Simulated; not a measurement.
# Ni2O2Cl2, a composed functional: a self-consistent calculation at fixed positions

Program: an electronic-structure code (development build), plane waves with its own PAW datasets. The cell is a known structure type with other elements put in, at an estimated volume. It was generated, and needn't be a real material.

## Input

Lengths are in Å, energies in eV and positions fractional. Keys for the starting density, mixing and convergence are left out.

```yaml
crystal:
  lattice:
    - [3.55814, 0.0, 0.0]
    - [0.0, 3.55814, 0.0]
    - [0.0, 0.0, 6.034124]
  atoms:
    - { symbol: Ni, position: [0.0, 0.5, 0.17] }
    - { symbol: Ni, position: [0.5, 0.0, 0.83] }
    - { symbol: O, position: [0.0, 0.0, 0.0] }
    - { symbol: O, position: [0.5, 0.5, 0.0] }
    - { symbol: Cl, position: [0.0, 0.5, 0.63] }
    - { symbol: Cl, position: [0.5, 0.0, 0.37] }
kpoints:
  mp_grid: { grid: [5, 5, 3], shift: [0.5, 0.5, 0.0] }
magnetization:
  spin_polarized: false
scf:
  occupations: { method: fermi_dirac, width: 0.0169 }
  lower_state_search: "off"
hamiltonian:
  pseudopotentials: { kind: paw }
  xc:
    exchange: { pbe: { weight: 1.0, kappa: 1.006, mu: 0.1628 } }
    correlation: lda
basis:
  ecutwfc: 420
```

## Result

- Free energy: -15005.7739 eV per cell, -2500.9623 eV per atom (its zero depends on the PAW datasets)
- Energy extrapolated to zero smearing: -15005.7687 eV per cell
- Valence electrons: 62
- k-points at the start of the run: 12
- Spin: not polarised

Electrons near each atom are the smooth valence density's integral over a sphere (radii in Å: Ni 1.38, O 0.95, Cl 1.28). The spheres may overlap, only waves up to 11 Å⁻¹ are summed, and the values aren't ionic charges.

| Atom | Electrons |
|---|---|
| Ni 1 | 17.44 |
| Ni 2 | 17.44 |
| O 3 | 5.53 |
| O 4 | 5.53 |
| Cl 5 | 6.17 |
| Cl 6 | 6.17 |

Long-wave Fourier components of the smooth valence density, as its integral over the cell times exp(-iG·r), in electrons:

| h k l | d, Å | Re | Im |
|---|---|---|---|
| 0 0 1 | 6.034 | 18.9 | 0.00 |
| 0 1 1 | 3.065 | 0.00 | 18.5 |
| 0 1 -1 | 3.065 | 0.00 | -18.5 |
| 1 0 1 | 3.065 | 0.00 | -18.5 |
| 1 0 -1 | 3.065 | 0.00 | 18.5 |
| 0 0 2 | 3.017 | -6.05 | 0.00 |
| 1 1 0 | 2.516 | -22.1 | 0.00 |
| 1 -1 0 | 2.516 | -22.1 | 0.00 |
| 1 1 1 | 2.322 | -1.20 | 0.00 |
| 1 1 -1 | 2.322 | -1.20 | 0.00 |
| 1 -1 1 | 2.322 | -1.20 | 0.00 |
| 1 -1 -1 | 2.322 | -1.20 | 0.00 |
| 0 1 2 | 2.301 | 0.00 | 24.0 |
| 0 1 -2 | 2.301 | 0.00 | -24.0 |

This state isn't known to be the ground state.
